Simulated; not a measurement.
# FeNi, PBE: a self-consistent calculation at fixed positions

Program: an electronic-structure code (development build), plane waves with its own PAW datasets. The cell matches entry 9010017 of the Crystallography Open Database, at 0.997 times its volume per atom.

## Input

Lengths are in Å, energies in eV and positions fractional. Keys for the starting density, mixing and convergence are left out.

```yaml
crystal:
  lattice:
    - [2.530072, 0.0, 0.0]
    - [0.0, 2.530072, 0.0]
    - [0.0, 0.0, 3.57786]
  atoms:
    - { symbol: Fe, position: [0.0, 0.0, 0.0] }
    - { symbol: Ni, position: [0.5, 0.5, 0.5] }
kpoints:
  mp_grid: { grid: [7, 7, 5], shift: [0.5, 0.5, 0.0] }
magnetization:
  spin_polarized: false
scf:
  occupations: { method: fermi_dirac }
  lower_state_search: "off"
hamiltonian:
  pseudopotentials: { kind: paw }
  xc: pbe
basis:
  ecutwfc: 420
```

## Result

- Free energy: -10319.7502 eV per cell, -5159.8751 eV per atom (its zero depends on the PAW datasets)
- Energy extrapolated to zero smearing: -10319.6642 eV per cell
- Valence electrons: 34
- k-points at the start of the run: 30
- Spin: not polarised

Electrons near each atom are the smooth valence density's integral over a sphere (radii in Å: Fe 1.40, Ni 1.38). The spheres may overlap, only waves up to 11 Å⁻¹ are summed, and the values aren't ionic charges.

| Atom | Electrons |
|---|---|
| Fe 1 | 15.91 |
| Ni 2 | 17.90 |

Long-wave Fourier components of the smooth valence density, as its integral over the cell times exp(-iG·r), in electrons:

| h k l | d, Å | Re | Im |
|---|---|---|---|
| 0 0 1 | 3.578 | -2.15 | 0.00 |
| 0 1 0 | 2.530 | -2.16 | 0.00 |
| 1 0 0 | 2.530 | -2.16 | 0.00 |
| 0 1 1 | 2.066 | 19.3 | 0.00 |
| 0 1 -1 | 2.066 | 19.3 | 0.00 |
| 1 0 1 | 2.066 | 19.3 | 0.00 |
| 1 0 -1 | 2.066 | 19.3 | 0.00 |
| 1 1 0 | 1.789 | 16.9 | 0.00 |
| 1 -1 0 | 1.789 | 16.9 | 0.00 |
| 0 0 2 | 1.789 | 16.9 | 0.00 |
| 1 1 1 | 1.600 | -1.93 | 0.00 |
| 1 1 -1 | 1.600 | -1.93 | 0.00 |
| 1 -1 1 | 1.600 | -1.93 | 0.00 |
| 1 -1 -1 | 1.600 | -1.93 | 0.00 |

This state isn't known to be the ground state.
